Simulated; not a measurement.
# Cu2S4Ga2, r2SCAN0: a self-consistent calculation at fixed positions

Program: an electronic-structure code (development build), plane waves with its own PAW datasets. The cell is a known structure type with other elements put in, at an estimated volume. It was generated, and needn't be a real material.

## Input

Lengths are in Å, energies in eV and positions fractional. Keys for the starting density, mixing and convergence are left out.

```yaml
crystal:
  lattice:
    - [1.759904, 3.048241, 0.0]
    - [-1.759904, 3.048241, 0.0]
    - [0.0, 0.0, 13.374222]
  atoms:
    - { symbol: Cu, position: [0.3333, 0.3334, 0.25] }
    - { symbol: Cu, position: [0.6666, 0.6667, 0.75] }
    - { symbol: S, position: [0.3333, 0.3334, 0.0882] }
    - { symbol: S, position: [0.6666, 0.6667, 0.5882] }
    - { symbol: S, position: [0.3333, 0.3334, 0.4118] }
    - { symbol: S, position: [0.6667, 0.6667, 0.9118] }
    - { symbol: Ga, position: [0.0, 0.0, 0.0] }
    - { symbol: Ga, position: [0.0, 0.0, 0.5] }
kpoints:
  mp_grid: { grid: [4, 4, 1], shift: [0, 0, 0] }
magnetization:
  spin_polarized: false
scf:
  occupations: { method: fermi_dirac }
hamiltonian:
  pseudopotentials: { kind: paw }
  xc: r2scan0
basis:
  ecutwfc: 500
```

## Result

The hybrid ran on the mesh above. Its free energy and density were then corrected to a 6×6×2 mesh, by adding the change that an r2SCAN run showed between the two meshes.

- Free energy: -24462.5251 eV per cell, -3057.8156 eV per atom (its zero depends on the PAW datasets)
- Valence electrons: 88
- k-points at the start of the run: 10
- Spin: not polarised

Electrons near each atom are the smooth valence density's integral over a sphere (radii in Å: Cu 1.40, S 1.32, Ga 1.40). The spheres may overlap, only waves up to 11 Å⁻¹ are summed, and the values aren't ionic charges.

| Atom | Electrons |
|---|---|
| Cu 1 | 18.58 |
| Cu 2 | 18.58 |
| S 3 | 5.63 |
| S 4 | 5.63 |
| S 5 | 5.63 |
| S 6 | 5.63 |
| Ga 7 | 12.40 |
| Ga 8 | 12.40 |

Long-wave Fourier components of the smooth valence density, as the integral over the cell of the density times exp(-iG·r), in electrons:

| h k l | d, Å | Re | Im |
|---|---|---|---|
| 0 0 2 | 6.687 | -2.97 | 0.00 |
| 0 0 4 | 3.344 | 41.9 | 0.00 |
| 0 1 0 | 3.048 | -1.95 | 0.01 |
| 1 0 0 | 3.048 | -1.95 | -0.01 |
| 1 1 0 | 3.048 | -1.94 | 0.00 |
| 0 1 1 | 2.972 | -30.0 | 0.01 |
| 0 1 -1 | 2.972 | 30.0 | -0.01 |
| 1 0 1 | 2.972 | -30.0 | -0.01 |
| 1 0 -1 | 2.972 | 30.0 | 0.01 |
| 1 1 1 | 2.972 | 30.0 | 0.00 |
| 1 1 -1 | 2.972 | -30.0 | 0.00 |
| 0 1 2 | 2.774 | 29.4 | 0.00 |
| 0 1 -2 | 2.774 | 29.4 | 0.00 |
| 1 0 2 | 2.774 | 29.4 | 0.01 |

This state isn't known to be the ground state.
